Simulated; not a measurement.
# CrN, HSE06: a self-consistent calculation at fixed positions

Program: an electronic-structure code (development build), plane waves with its own PAW datasets. The cell is strained, with displaced atoms. It was generated, and needn't be a real material.

## Input

Lengths are in Å, energies in eV and positions fractional. Keys for the starting density, mixing and convergence are left out.

```yaml
crystal:
  lattice:
    - [-0.043232, 2.1077, 2.066066]
    - [2.083869, -0.038176, 2.06101]
    - [2.069203, 2.087978, -0.02351]
  atoms:
    - { symbol: Cr, position: [0.041787, 0.972371, 0.006665], spin: 3.0 }
    - { symbol: "N", position: [0.618655, 0.377811, 0.4616] }
kpoints:
  mp_grid: { grid: [4, 5, 5], shift: [0, 0, 0] }
magnetization:
  spin_polarized: true
scf:
  occupations: { method: fermi_dirac }
hamiltonian:
  pseudopotentials: { kind: paw }
  xc: hse06
basis:
  ecutwfc: 420
```

## Result

The hybrid ran on the mesh above. Its free energy and density were then corrected to a 7×7×7 mesh, by adding the change that a PBE run showed between the two meshes.

- Free energy: -3761.5577 eV per cell, -1880.7789 eV per atom (its zero depends on the PAW datasets)
- Valence electrons: 19
- k-points at the start of the run: 51
- Spin: collinear
- Total spin moment of the cell: about 3.0 μB

Electrons near each atom are the smooth valence density's integral over a sphere (radii in Å: Cr 1.40, N 1.02). The spheres may overlap, only waves up to 11 Å⁻¹ are summed, and the values aren't ionic charges. The spin moments are the program's own, from other spheres that don't overlap.

| Atom | Electrons | Spin moment, μB |
|---|---|---|
| Cr 1 | 14.10 | 2.30 |
| N 2 | 5.12 | -0.02 |

Long-wave Fourier components of the smooth valence density, as its integral over the cell times exp(-iG·r), in electrons:

| h k l | d, Å | Re | Im |
|---|---|---|---|
| 1 0 0 | 2.447 | 5.70 | -0.12 |
| 0 1 0 | 2.439 | 5.88 | -0.64 |
| 0 0 1 | 2.417 | 5.25 | -1.02 |
| 1 1 1 | 2.381 | 5.15 | -1.77 |
| 1 0 1 | 2.116 | 8.74 | -3.23 |
| 0 1 1 | 2.097 | 8.10 | 2.86 |
| 1 1 0 | 2.075 | 9.09 | -0.56 |
| 1 -1 0 | 1.511 | 4.15 | -2.97 |
| 0 1 -1 | 1.488 | 5.21 | 1.46 |
| 1 0 -1 | 1.486 | 4.84 | -1.81 |
| 2 1 1 | 1.475 | 4.91 | -2.13 |
| 1 1 2 | 1.470 | 5.12 | -0.26 |
| 1 2 1 | 1.465 | 4.77 | 1.02 |
| 1 -1 1 | 1.284 | 2.81 | -0.97 |

This state isn't known to be the ground state. A hybrid can settle in a wrong state on a partly filled d or f shell, so these values are doubtful.
